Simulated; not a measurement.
# HoS2Rb, PBE: a self-consistent calculation at fixed positions

Program: an electronic-structure code (development build), plane waves with its own PAW datasets. The cell is strained, with displaced atoms. It was generated, and needn't be a real material.

## Input

Lengths are in Å, energies in eV and positions fractional. Keys for the starting density, mixing and convergence are left out.

```yaml
crystal:
  lattice:
    - [2.112542, 3.592775, -0.0144]
    - [-2.052832, 3.558301, -0.03004]
    - [0.009598, -2.432087, 7.853759]
  atoms:
    - { symbol: Ho, position: [0.528081, 0.505235, 0.496453] }
    - { symbol: S, position: [0.164847, 0.213467, 0.691568] }
    - { symbol: S, position: [0.775843, 0.845573, 0.317634] }
    - { symbol: Rb, position: [0.949834, 0.982553, 0.043946] }
kpoints:
  mp_grid: { grid: [5, 5, 3], shift: [0.0, 0.0, 0.0] }
magnetization:
  spin_polarized: true
scf:
  occupations: { method: fermi_dirac }
hamiltonian:
  pseudopotentials: { kind: paw }
  xc: pbe
basis:
  ecutwfc: 420
```

## Result

- Free energy: -16397.1027 eV per cell, -4099.2757 eV per atom (its zero depends on the PAW datasets)
- Energy extrapolated to zero smearing: -16397.0898 eV per cell
- Valence electrons: 42
- k-points at the start of the run: 38
- Spin: collinear
- Total spin moment of the cell: about 4.0 μB

Electrons near each atom are the smooth valence density's integral over a sphere (radii in Å: Ho 1.40, S 1.32, Rb 1.40). The spheres may overlap, only waves up to 11 Å⁻¹ are summed, and the values aren't ionic charges. The spin moments are the program's own, from other spheres that don't overlap.

| Atom | Electrons | Spin moment, μB |
|---|---|---|
| Ho 1 | 18.80 | 3.77 |
| S 2 | 5.31 | 0.06 |
| S 3 | 5.43 | 0.04 |
| Rb 4 | 7.49 | 0.00 |

Long-wave Fourier components of the smooth valence density, as its integral over the cell times exp(-iG·r), in electrons:

| h k l | d, Å | Re | Im |
|---|---|---|---|
| 0 0 1 | 7.838 | -16.0 | -2.38 |
| 0 0 2 | 3.919 | 14.8 | -1.85 |
| 1 0 0 | 3.583 | -7.47 | 4.70 |
| 1 1 -1 | 3.541 | -13.1 | 6.56 |
| 0 1 0 | 3.526 | -7.02 | 0.53 |
| 1 0 -1 | 3.464 | 11.9 | -1.62 |
| 0 1 -1 | 3.431 | 12.6 | 2.11 |
| 1 1 0 | 3.409 | 13.9 | -1.03 |
| 1 0 1 | 3.086 | 22.0 | -1.26 |
| 1 1 -2 | 3.072 | 21.3 | 0.41 |
| 0 1 1 | 3.036 | 21.4 | -1.66 |
| 1 0 -2 | 2.871 | -8.12 | 6.38 |
| 0 1 -2 | 2.863 | -8.10 | 3.14 |
| 1 1 1 | 2.829 | -4.50 | 2.90 |

This state isn't known to be the ground state. An open f shell has many self-consistent states, and a run often ends in a higher one.
